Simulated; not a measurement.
# Fe2Ti2O6, PBE +U: a self-consistent calculation at fixed positions

Program: an electronic-structure code (development build), plane waves with its own PAW datasets. The cell matches entry 9000911 of the Crystallography Open Database, at 0.988 times its volume per atom.

## Input

Lengths are in Å, energies in eV and positions fractional. Keys for the starting density, mixing and convergence are left out.

```yaml
crystal:
  lattice:
    - [2.53453948, 1.46331815, 4.67947239]
    - [-2.53453948, 1.46331815, 4.67947239]
    - [0.0, -2.9266363, 4.67947239]
  atoms:
    - { symbol: Fe, position: [0.35542, 0.35542, 0.35542] }
    - { symbol: Fe, position: [0.64458, 0.64458, 0.64458] }
    - { symbol: Ti, position: [0.14645, 0.14645, 0.14645] }
    - { symbol: Ti, position: [0.85355, 0.85355, 0.85355] }
    - { symbol: O, position: [0.5623, 0.95085, 0.2214] }
    - { symbol: O, position: [0.2214, 0.5623, 0.95085] }
    - { symbol: O, position: [0.95085, 0.2214, 0.5623] }
    - { symbol: O, position: [0.4377, 0.04915, 0.7786] }
    - { symbol: O, position: [0.7786, 0.4377, 0.04915] }
    - { symbol: O, position: [0.04915, 0.7786, 0.4377] }
kpoints:
  mp_grid: { grid: [4, 4, 4], shift: [0.0, 0.0, 0.0] }
magnetization:
  spin_polarized: true
scf:
  occupations: { method: fermi_dirac }
hamiltonian:
  pseudopotentials: { kind: paw }
  xc: pbe
  hubbard:
    projectors: all-electron-ortho-atomic
    sites:
      - { species: Fe, l: d, u_eff: 2.37 }
      - { species: Ti, l: d, u_eff: 3.56 }
basis:
  ecutwfc: 420
```

## Result

- Free energy: -17364.3441 eV per cell, -1736.4344 eV per atom (its zero depends on the PAW datasets)
- Energy extrapolated to zero smearing: -17364.3438 eV per cell
- Valence electrons: 92
- k-points at the start of the run: 36 (the crystal's symmetry wasn't imposed)
- Spin: collinear
- Total spin moment of the cell: about 8.0 μB

Electrons near each atom are the smooth valence density's integral over a sphere (radii in Å: Fe 1.40, Ti 1.40, O 0.95). The spheres may overlap, only waves up to 11 Å⁻¹ are summed, and the values aren't ionic charges. The spin moments are the program's own, from other spheres that don't overlap.

| Atom | Electrons | Spin moment, μB |
|---|---|---|
| Fe 1 | 15.45 | 3.37 |
| Fe 2 | 15.45 | 3.36 |
| Ti 3 | 12.07 | 0.07 |
| Ti 4 | 12.07 | 0.07 |
| O 5 | 5.79 | 0.05 |
| O 6 | 5.79 | 0.06 |
| O 7 | 5.79 | 0.05 |
| O 8 | 5.79 | 0.06 |
| O 9 | 5.78 | 0.05 |
| O 10 | 5.79 | 0.05 |

Long-wave Fourier components of the smooth valence density, as its integral over the cell times exp(-iG·r), in electrons:

| h k l | d, Å | Re | Im |
|---|---|---|---|
| 1 1 1 | 4.679 | 4.41 | 0.00 |
| 0 0 1 | 4.190 | -3.25 | -0.04 |
| 1 0 0 | 4.190 | -3.22 | 0.01 |
| 0 1 0 | 4.190 | -3.24 | 0.03 |
| 1 1 0 | 3.722 | -13.7 | -0.06 |
| 1 0 1 | 3.722 | -13.7 | 0.04 |
| 0 1 1 | 3.722 | -13.7 | 0.02 |
| 1 1 2 | 2.741 | -28.0 | -0.07 |
| 2 1 1 | 2.741 | -28.0 | 0.03 |
| 1 2 1 | 2.741 | -28.0 | 0.07 |
| 0 1 -1 | 2.534 | 21.4 | -0.01 |
| 1 0 -1 | 2.534 | 21.3 | -0.01 |
| 1 -1 0 | 2.534 | 21.3 | 0.00 |
| 2 2 1 | 2.365 | 0.91 | -0.17 |

This state isn't known to be the ground state.
